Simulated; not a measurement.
# Ga2Ca2N2, PBE: a self-consistent calculation at fixed positions

Program: an electronic-structure code (development build), plane waves with its own PAW datasets. The cell is strained, with displaced atoms. It was generated, and needn't be a real material.

## Input

Lengths are in Å, energies in eV and positions fractional. Keys for the starting density, mixing and convergence are left out.

```yaml
crystal:
  lattice:
    - [3.535115, -0.040601, 0.001203]
    - [-0.040601, 3.489759, -0.0115]
    - [0.002547, -0.024346, 7.519715]
  atoms:
    - { symbol: Ga, position: [0.979805, 0.46431, 0.101302] }
    - { symbol: Ga, position: [0.523294, 0.050894, 0.932675] }
    - { symbol: Ca, position: [0.011872, 0.510282, 0.644768] }
    - { symbol: Ca, position: [0.483579, 0.955073, 0.365727] }
    - { symbol: "N", position: [0.982918, 0.489362, 0.330751] }
    - { symbol: "N", position: [0.510336, 0.003035, 0.658782] }
kpoints:
  mp_grid: { grid: [5, 5, 3], shift: [0.5, 0.5, 0.0] }
magnetization:
  spin_polarized: false
scf:
  occupations: { method: fermi_dirac }
  lower_state_search: "off"
hamiltonian:
  pseudopotentials: { kind: paw }
  xc: pbe
basis:
  ecutwfc: 420
```

## Result

- Free energy: -11971.3890 eV per cell, -1995.2315 eV per atom (its zero depends on the PAW datasets)
- Energy extrapolated to zero smearing: -11971.3771 eV per cell
- Valence electrons: 56
- k-points at the start of the run: 38
- Spin: not polarised

Electrons near each atom are the smooth valence density's integral over a sphere (radii in Å: Ga 1.40, Ca 1.40, N 1.02). The spheres may overlap, only waves up to 11 Å⁻¹ are summed, and the values aren't ionic charges.

| Atom | Electrons |
|---|---|
| Ga 1 | 12.68 |
| Ga 2 | 12.08 |
| Ca 3 | 8.69 |
| Ca 4 | 8.79 |
| N 5 | 4.97 |
| N 6 | 4.78 |

Long-wave Fourier components of the smooth valence density, as its integral over the cell times exp(-iG·r), in electrons:

| h k l | d, Å | Re | Im |
|---|---|---|---|
| 0 0 1 | 7.520 | 4.41 | -1.99 |
| 0 0 2 | 3.760 | 3.50 | -2.23 |
| 1 0 0 | 3.534 | 0.02 | 2.23 |
| 0 1 0 | 3.489 | -0.48 | -3.41 |
| 1 0 1 | 3.199 | -0.28 | -3.90 |
| 1 0 -1 | 3.198 | -0.65 | 9.03 |
| 0 1 -1 | 3.173 | -0.36 | -11.9 |
| 0 1 1 | 3.157 | 1.13 | 0.82 |
| 1 0 2 | 2.576 | -3.86 | -17.2 |
| 1 0 -2 | 2.575 | -4.16 | 19.3 |
| 0 1 -2 | 2.566 | 4.60 | -20.1 |
| 0 1 2 | 2.549 | 3.07 | 15.1 |
| 1 -1 0 | 2.512 | -31.5 | 0.30 |
| 0 0 3 | 2.506 | 14.3 | -0.15 |

This state isn't known to be the ground state.
